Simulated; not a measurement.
# Ge2Si2F2, HSE06: a self-consistent calculation at fixed positions

Program: an electronic-structure code (development build), plane waves with its own PAW datasets. The cell is a known structure type with other elements put in, at an estimated volume. It was generated, and needn't be a real material.

## Input

Lengths are in Å, energies in eV and positions fractional. Keys for the starting density, mixing and convergence are left out.

```yaml
crystal:
  lattice:
    - [3.289429, 0.0, 0.0]
    - [0.0, 3.289429, 0.0]
    - [0.0, 0.0, 7.443525]
  atoms:
    - { symbol: Ge, position: [0.25, 0.25, 0.6117] }
    - { symbol: Ge, position: [0.75, 0.75, 0.3883] }
    - { symbol: Si, position: [0.75, 0.25, 0.0] }
    - { symbol: Si, position: [0.25, 0.75, 0.0] }
    - { symbol: F, position: [0.25, 0.25, 0.2558] }
    - { symbol: F, position: [0.75, 0.75, 0.7442] }
kpoints:
  mp_grid: { grid: [3, 3, 2], shift: [0, 0, 0] }
magnetization:
  spin_polarized: false
scf:
  occupations: { method: methfessel_paxton, width: 0.1185 }
hamiltonian:
  pseudopotentials: { kind: paw }
  xc: hse06
basis:
  ecutwfc: 420
```

## Result

The hybrid ran on the mesh above. Its free energy and density were then corrected to a 6×6×3 mesh, by adding the change that a PBE run showed between the two meshes.

- Free energy: -11474.5959 eV per cell, -1912.4326 eV per atom (its zero depends on the PAW datasets)
- Valence electrons: 50
- k-points at the start of the run: 6
- Spin: not polarised

Electrons near each atom are the smooth valence density's integral over a sphere (radii in Å: Ge 1.40, Si 1.40, F 0.96). The spheres may overlap, only waves up to 11 Å⁻¹ are summed, and the values aren't ionic charges.

| Atom | Electrons |
|---|---|
| Ge 1 | 12.58 |
| Ge 2 | 12.58 |
| Si 3 | 3.61 |
| Si 4 | 3.61 |
| F 5 | 6.72 |
| F 6 | 6.72 |

Long-wave Fourier components of the smooth valence density, as its integral over the cell times exp(-iG·r), in electrons:

| h k l | d, Å | Re | Im |
|---|---|---|---|
| 0 0 1 | 7.444 | -13.8 | 0.00 |
| 0 0 2 | 3.722 | -4.68 | 0.00 |
| 0 1 1 | 3.009 | 1.52 | 0.00 |
| 0 1 -1 | 3.009 | -1.52 | 0.00 |
| 1 0 1 | 3.009 | 1.52 | 0.00 |
| 1 0 -1 | 3.009 | -1.52 | 0.00 |
| 0 0 3 | 2.481 | 11.1 | 0.00 |
| 0 1 2 | 2.465 | -16.0 | 0.00 |
| 0 1 -2 | 2.465 | 16.0 | 0.00 |
| 1 0 2 | 2.465 | -16.0 | 0.00 |
| 1 0 -2 | 2.465 | 16.0 | 0.00 |
| 1 1 0 | 2.326 | -25.2 | 0.00 |
| 1 -1 0 | 2.326 | 25.2 | 0.00 |
| 1 1 1 | 2.220 | 12.6 | 0.00 |

This state isn't known to be the ground state.
